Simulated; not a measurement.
# KTbS2, HSE06: a self-consistent calculation at fixed positions

Program: an electronic-structure code (development build), plane waves with its own PAW datasets. The cell is strained, with displaced atoms. It was generated, and needn't be a real material.

## Input

Lengths are in Å, energies in eV and positions fractional. Keys for the starting density, mixing and convergence are left out.

```yaml
crystal:
  lattice:
    - [4.078892, 0.002018, -0.006802]
    - [-2.037698, 3.631242, 0.03561]
    - [-2.051109, 1.276693, 7.362638]
  atoms:
    - { symbol: K, position: [0.009107, 0.98886, 0.991348], spin: 0.0 }
    - { symbol: Tb, position: [0.531114, 0.552974, 0.493946], spin: 6.0 }
    - { symbol: S, position: [0.247931, 0.750863, 0.69993], spin: 0.0 }
    - { symbol: S, position: [0.7759, 0.270135, 0.299946], spin: 0.0 }
kpoints:
  mp_grid: { grid: [5, 5, 3], shift: [0, 0, 0] }
magnetization:
  spin_polarized: true
scf:
  occupations: { method: fermi_dirac }
hamiltonian:
  pseudopotentials: { kind: paw }
  xc: hse06
basis:
  ecutwfc: 420
```

## Result

- Free energy: -13297.3780 eV per cell, -3324.3445 eV per atom (its zero depends on the PAW datasets)
- Energy extrapolated to zero smearing: -13297.3780 eV per cell
- Valence electrons: 40
- k-points at the start of the run: 38
- Spin: collinear
- Total spin moment of the cell: about 6.0 μB

Electrons near each atom are the smooth valence density's integral over a sphere (radii in Å: K 1.40, Tb 1.40, S 1.32). The spheres may overlap, only waves up to 11 Å⁻¹ are summed, and the values aren't ionic charges. The spin moments are the program's own, from other spheres that don't overlap.

| Atom | Electrons | Spin moment, μB |
|---|---|---|
| K 1 | 7.84 | 0.00 |
| Tb 2 | 16.58 | 5.98 |
| S 3 | 5.40 | -0.02 |
| S 4 | 5.41 | -0.02 |

Long-wave Fourier components of the smooth valence density, as its integral over the cell times exp(-iG·r), in electrons:

| h k l | d, Å | Re | Im |
|---|---|---|---|
| 0 0 1 | 7.348 | -12.4 | -0.20 |
| 0 0 2 | 3.674 | 13.1 | 1.63 |
| 0 1 0 | 3.573 | -6.79 | 4.64 |
| 1 -1 -1 | 3.516 | -5.02 | -2.33 |
| 1 0 0 | 3.516 | -6.13 | 2.10 |
| 0 1 1 | 3.468 | 11.5 | -2.58 |
| 1 0 -1 | 3.380 | 11.3 | -3.04 |
| 1 -1 0 | 3.372 | 11.3 | 1.06 |
| 0 1 -1 | 3.008 | 21.1 | -4.42 |
| 1 -1 -2 | 3.003 | 20.8 | -0.53 |
| 1 0 1 | 2.997 | 21.3 | -2.18 |
| 0 1 2 | 2.828 | -2.82 | 3.46 |
| 1 0 -2 | 2.761 | -3.38 | 1.95 |
| 1 -1 1 | 2.752 | -4.37 | -2.24 |

This state isn't known to be the ground state. A hybrid can settle in a wrong state on a partly filled d or f shell, so these values are doubtful.
